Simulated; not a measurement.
# S2O8H4Zr4Co2, PBE: a self-consistent calculation at fixed positions

Program: an electronic-structure code (development build), plane waves with its own PAW datasets. The cell is a stack of two films. It was generated, and needn't be a real material.

## Input

Lengths are in Å, energies in eV and positions fractional. Keys for the starting density, mixing and convergence are left out.

```yaml
crystal:
  lattice:
    - [5.071928, -8.5e-05, -0.009212]
    - [1.678253, -8.301021, 0.001548]
    - [-0.012525, -0.003801, 6.86619]
  atoms:
    - { symbol: S, position: [0.856391, 0.896555, 0.449226] }
    - { symbol: S, position: [0.924517, 0.429585, 0.148493] }
    - { symbol: O, position: [0.613543, 0.986221, 0.306798] }
    - { symbol: O, position: [0.172586, 0.861418, 0.032535] }
    - { symbol: O, position: [0.126077, 0.337808, 0.305904] }
    - { symbol: O, position: [0.012024, 0.510515, 0.022207] }
    - { symbol: O, position: [0.947071, 0.01128, 0.527911] }
    - { symbol: O, position: [0.10801, 0.778012, 0.335273] }
    - { symbol: O, position: [0.77331, 0.29607, 0.07238] }
    - { symbol: O, position: [0.639774, 0.556937, 0.261895] }
    - { symbol: H, position: [0.516593, 0.058175, 0.113512] }
    - { symbol: H, position: [0.145814, 0.800153, 0.223252] }
    - { symbol: H, position: [0.214302, 0.264486, 0.520153] }
    - { symbol: H, position: [0.590816, 0.522696, 0.363416] }
    - { symbol: Zr, position: [0.63772, 0.767624, 0.794379] }
    - { symbol: Zr, position: [0.199838, 0.499609, 0.700063] }
    - { symbol: Zr, position: [0.286235, 0.089833, 0.750073] }
    - { symbol: Zr, position: [0.703552, 0.343555, 0.83207] }
    - { symbol: Co, position: [0.134039, 0.811264, 0.868052] }
    - { symbol: Co, position: [0.779001, 0.042796, 0.671411] }
kpoints:
  mp_grid: { grid: [4, 2, 3], shift: [0.0, 0.5, 0.5] }
magnetization:
  spin_polarized: false
scf:
  occupations: { method: fermi_dirac }
  lower_state_search: "off"
hamiltonian:
  pseudopotentials: { kind: paw }
  xc: pbe
basis:
  ecutwfc: 420
```

## Result

- Free energy: -33355.6130 eV per cell, -1667.7807 eV per atom (its zero depends on the PAW datasets)
- Energy extrapolated to zero smearing: -33355.4284 eV per cell
- Valence electrons: 146
- k-points at the start of the run: 12
- Spin: not polarised

Electrons near each atom are the smooth valence density's integral over a sphere (radii in Å: S 1.32, O 0.95, H 0.66, Zr 1.40, Co 1.39). The spheres may overlap, only waves up to 11 Å⁻¹ are summed, and the values aren't ionic charges.

| Atom | Electrons |
|---|---|
| S 1 | 9.16 |
| S 2 | 9.70 |
| O 3 | 5.69 |
| O 4 | 7.01 |
| O 5 | 5.72 |
| O 6 | 6.31 |
| O 7 | 7.37 |
| O 8 | 6.08 |
| O 9 | 6.05 |
| O 10 | 5.96 |
| H 11 | 0.47 |
| H 12 | 1.57 |
| H 13 | 0.60 |
| H 14 | 1.55 |
| Zr 15 | 10.00 |
| Zr 16 | 9.98 |
| Zr 17 | 10.03 |
| Zr 18 | 10.90 |
| Co 19 | 19.81 |
| Co 20 | 20.01 |

Long-wave Fourier components of the smooth valence density, as its integral over the cell times exp(-iG·r), in electrons:

| h k l | d, Å | Re | Im |
|---|---|---|---|
| 0 1 0 | 8.301 | 15.5 | 9.46 |
| 0 0 1 | 6.866 | 8.80 | 32.4 |
| 0 1 1 | 5.294 | -19.2 | 23.9 |
| 0 1 -1 | 5.288 | -13.9 | -12.1 |
| 1 0 0 | 4.971 | 24.4 | 8.34 |
| 1 1 0 | 4.695 | 16.1 | 13.4 |
| 0 2 0 | 4.151 | 12.1 | 20.8 |
| 1 0 -1 | 4.034 | 1.23 | -7.81 |
| 1 0 1 | 4.019 | 4.61 | -8.19 |
| 1 -1 0 | 3.935 | -14.3 | -0.58 |
| 1 1 -1 | 3.881 | 20.7 | -27.3 |
| 1 1 1 | 3.870 | -4.63 | -5.75 |
| 0 2 1 | 3.554 | -13.2 | 17.9 |
| 1 2 0 | 3.551 | 5.54 | 28.3 |

This state isn't known to be the ground state.
